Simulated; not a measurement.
# Ru5Gd, r2SCAN: a self-consistent calculation at fixed positions

Program: an electronic-structure code (development build), plane waves with its own PAW datasets. The system is an isolated atom, molecule or cluster in a periodic box.

## Input

Lengths are in Å, energies in eV and positions fractional. Keys for the starting density, mixing and convergence are left out.

```yaml
crystal:
  lattice:
    - [14.335196, 0.0, 0.0]
    - [0.0, 16.051207, 0.0]
    - [0.0, 0.0, 15.76489]
  atoms:
    - { symbol: Ru, position: [0.387146221, 0.553855312, 0.339643348], spin: 2 }
    - { symbol: Ru, position: [0.373517053, 0.666415104, 0.562623195], spin: 2 }
    - { symbol: Ru, position: [0.395130265, 0.333584896, 0.44198767], spin: 2 }
    - { symbol: Gd, position: [0.425249807, 0.492006925, 0.499662011], spin: 7 }
    - { symbol: Ru, position: [0.626482947, 0.501325431, 0.499669008], spin: 2 }
    - { symbol: Ru, position: [0.386260422, 0.433008349, 0.660356652], spin: 2 }
kpoints:
  mp_grid: { grid: [1, 1, 1], shift: [0.0, 0.0, 0.0] }
magnetization:
  spin_polarized: true
scf:
  occupations: { method: cold, width: 0.036 }
hamiltonian:
  pseudopotentials: { kind: paw }
  xc: r2scan
basis:
  ecutwfc: 500
```

## Result

- Free energy: -38772.9498 eV per cell, -6462.1583 eV per atom (its zero depends on the PAW datasets)
- Energy extrapolated to zero smearing: -38772.9498 eV per cell
- Valence electrons: 98
- k-points at the start of the run: 1
- Spin: collinear
- Total spin moment of the cell: about -10.0 μB

Electrons near each atom are the smooth valence density's integral over a sphere (radii in Å: Ru 1.40, Gd 1.40). The spheres may overlap, only waves up to 11 Å⁻¹ are summed, and the values aren't ionic charges. The spin moments are the program's own, from other spheres that don't overlap.

| Atom | Electrons | Spin moment, μB |
|---|---|---|
| Ru 1 | 14.54 | -2.70 |
| Ru 2 | 14.48 | -2.98 |
| Ru 3 | 14.56 | -2.62 |
| Gd 4 | 15.88 | 7.24 |
| Ru 5 | 14.55 | -2.71 |
| Ru 6 | 14.55 | -2.68 |

Long-wave Fourier components of the smooth valence density, as its integral over the cell times exp(-iG·r), in electrons:

| h k l | d, Å | Re | Im |
|---|---|---|---|
| 0 1 0 | 16.051 | -78.0 | -1.98 |
| 0 0 1 | 15.765 | -79.0 | 0.34 |
| 1 0 0 | 14.335 | -73.3 | -37.7 |
| 0 1 1 | 11.247 | 61.8 | 1.78 |
| 0 1 -1 | 11.247 | 62.2 | 1.27 |
| 1 1 0 | 10.692 | 58.8 | 28.2 |
| 1 -1 0 | 10.692 | 58.8 | 22.7 |
| 1 0 1 | 10.606 | 60.3 | 26.5 |
| 1 0 -1 | 10.606 | 58.5 | 25.9 |
| 1 1 1 | 8.849 | -47.4 | -18.3 |
| 1 1 -1 | 8.849 | -47.0 | -17.8 |
| 1 -1 1 | 8.849 | -47.0 | -14.2 |
| 1 -1 -1 | 8.849 | -46.5 | -12.7 |
| 0 2 0 | 8.026 | 37.8 | 3.18 |

This state isn't known to be the ground state.
